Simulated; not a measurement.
# Br2K2F8, r2SCAN: a self-consistent calculation at fixed positions

Program: an electronic-structure code (development build), plane waves with its own PAW datasets. The cell is a known structure type with other elements put in, at an estimated volume, with no exact symmetry. It was generated, and needn't be a real material.

## Input

Lengths are in Å, energies in eV and positions fractional. Keys for the starting density, mixing and convergence are left out.

```yaml
crystal:
  lattice:
    - [0.00532753, 6.12390247, 0.00519457]
    - [6.11193476, 0.00532753, 0.00466971]
    - [3.05440131, 3.0599098, -5.53888549]
  atoms:
    - { symbol: Br, position: [0.525099, 0.985801, 0.005581] }
    - { symbol: Br, position: [0.999755, 0.511685, 0.996044] }
    - { symbol: K, position: [0.795218, 0.764905, 0.490037] }
    - { symbol: K, position: [0.241431, 0.261769, 0.512318] }
    - { symbol: F, position: [0.529646, 0.007395, 0.231517] }
    - { symbol: F, position: [0.023869, 0.201535, 0.271228] }
    - { symbol: F, position: [0.235375, 0.721379, 0.265249] }
    - { symbol: F, position: [0.711442, 0.558851, 0.267735] }
    - { symbol: F, position: [0.948024, 0.769843, 0.775241] }
    - { symbol: F, position: [0.452141, 0.95765, 0.789749] }
    - { symbol: F, position: [0.289374, 0.455798, 0.726207] }
    - { symbol: F, position: [0.751427, 0.250308, 0.751236] }
kpoints:
  mp_grid: { grid: [4, 4, 3], shift: [0.5, 0.5, 0.5] }
magnetization:
  spin_polarized: false
scf:
  occupations: { method: fermi_dirac }
  lower_state_search: "off"
hamiltonian:
  pseudopotentials: { kind: paw }
  xc: r2scan
basis:
  ecutwfc: 500
```

## Result

- Free energy: -15144.1359 eV per cell, -1262.0113 eV per atom (its zero depends on the PAW datasets)
- Energy extrapolated to zero smearing: -15144.1251 eV per cell
- Valence electrons: 88
- k-points at the start of the run: 24
- Spin: not polarised

Electrons near each atom are the smooth valence density's integral over a sphere (radii in Å: Br 1.40, K 1.40, F 0.96). The spheres may overlap, only waves up to 11 Å⁻¹ are summed, and the values aren't ionic charges.

| Atom | Electrons |
|---|---|
| Br 1 | 7.84 |
| Br 2 | 6.13 |
| K 3 | 7.86 |
| K 4 | 7.86 |
| F 5 | 6.86 |
| F 6 | 6.65 |
| F 7 | 6.74 |
| F 8 | 6.62 |
| F 9 | 6.71 |
| F 10 | 6.77 |
| F 11 | 6.62 |
| F 12 | 6.79 |

Long-wave Fourier components of the smooth valence density, as its integral over the cell times exp(-iG·r), in electrons:

| h k l | d, Å | Re | Im |
|---|---|---|---|
| 0 0 1 | 5.544 | -4.21 | -0.24 |
| 1 0 0 | 5.364 | -0.14 | 0.77 |
| 1 0 1 | 5.357 | -3.58 | 1.50 |
| 0 1 0 | 5.356 | 2.18 | 2.88 |
| 0 1 1 | 5.349 | 7.39 | 1.53 |
| 1 1 1 | 4.330 | -16.5 | -1.88 |
| 1 -1 0 | 4.322 | -8.06 | 1.89 |
| 1 1 0 | 3.416 | -17.5 | 2.22 |
| 1 -1 -1 | 3.409 | -21.5 | -0.59 |
| 1 1 2 | 3.409 | -13.4 | 2.99 |
| 1 -1 1 | 3.409 | -17.6 | -1.26 |
| 1 0 -1 | 3.167 | -3.75 | 2.01 |
| 0 1 -1 | 3.165 | 0.36 | 2.46 |
| 1 0 2 | 3.162 | 0.99 | 2.12 |

This state isn't known to be the ground state.
